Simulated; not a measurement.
# S2Ag2Mn2, revPBE with spin-orbit coupling: a self-consistent calculation at fixed positions

Program: an electronic-structure code (development build), plane waves with its own PAW datasets. The cell is a known structure type with other elements put in, at an estimated volume. It was generated, and needn't be a real material.

## Input

Lengths are in Å, energies in eV and positions fractional. Keys for the starting density, mixing and convergence are left out.

```yaml
crystal:
  lattice:
    - [2.042966, 3.35127, 0.0]
    - [2.042966, -3.35127, 0.0]
    - [0.0, 0.0, -8.041035]
  atoms:
    - { symbol: S, position: [0.8, 0.2, 0.75] }
    - { symbol: S, position: [0.2, 0.8, 0.25] }
    - { symbol: Ag, position: [0.0, 0.0, 0.0] }
    - { symbol: Ag, position: [0.0, 0.0, 0.5] }
    - { symbol: Mn, position: [0.46, 0.54, 0.75], spin: 4.5, spin_axis: [0.0, 0.0, -1.0] }
    - { symbol: Mn, position: [0.54, 0.46, 0.25], spin: 4.5, spin_axis: [0.0, 0.0, -1.0] }
kpoints:
  mp_grid: { grid: [5, 5, 3], shift: [0.5, 0.5, 0.5] }
magnetization:
  noncollinear: true
  spin_orbit: true
scf:
  occupations: { method: fermi_dirac }
hamiltonian:
  pseudopotentials: { kind: paw_fr }
  xc: revpbe
basis:
  ecutwfc: 420
```

## Result

- Free energy: -24810.6962 eV per cell, -4135.1160 eV per atom (its zero depends on the PAW datasets)
- Energy extrapolated to zero smearing: -24810.6324 eV per cell
- Valence electrons: 80
- k-points at the start of the run: 18
- Spin: spinor wavefunctions
- Total spin moment of the cell: about (0.0, 0.0, -7.7) μB

Electrons near each atom are the smooth valence density's integral over a sphere (radii in Å: S 1.32, Ag 1.40, Mn 1.40). The spheres may overlap, only waves up to 11 Å⁻¹ are summed, and the values aren't ionic charges. The spin moments are the program's own, under a smooth weight round each atom that overlaps its neighbours', so an atom can show some of a neighbour's spin and they needn't add up to the total.

| Atom | Electrons | Spin moment (x, y, z), μB |
|---|---|---|
| S 1 | 5.66 | 0.00, 0.00, -0.15 |
| S 2 | 5.66 | 0.00, 0.00, -0.15 |
| Ag 3 | 18.14 | 0.00, 0.00, -0.05 |
| Ag 4 | 18.14 | 0.00, 0.00, -0.05 |
| Mn 5 | 14.47 | 0.00, 0.00, -3.36 |
| Mn 6 | 14.47 | 0.00, 0.00, -3.36 |

Long-wave Fourier components of the smooth valence density, as its integral over the cell times exp(-iG·r), in electrons:

| h k l | d, Å | Re | Im |
|---|---|---|---|
| 0 0 2 | 4.021 | -1.61 | 0.00 |
| 1 0 0 | 3.489 | 7.94 | 0.00 |
| 0 1 0 | 3.489 | 7.94 | 0.00 |
| 1 -1 0 | 3.351 | 41.5 | 0.00 |
| 1 0 1 | 3.200 | -0.19 | 0.00 |
| 1 0 -1 | 3.200 | 0.19 | 0.00 |
| 0 1 1 | 3.200 | 0.19 | 0.00 |
| 0 1 -1 | 3.200 | -0.19 | 0.00 |
| 1 -1 1 | 3.093 | -13.4 | 0.00 |
| 1 -1 -1 | 3.093 | 13.4 | 0.00 |
| 0 1 2 | 2.635 | 39.9 | 0.00 |
| 0 1 -2 | 2.635 | 39.9 | 0.00 |
| 1 0 2 | 2.635 | 39.9 | 0.00 |
| 1 0 -2 | 2.635 | 39.9 | 0.00 |

This state isn't known to be the ground state.
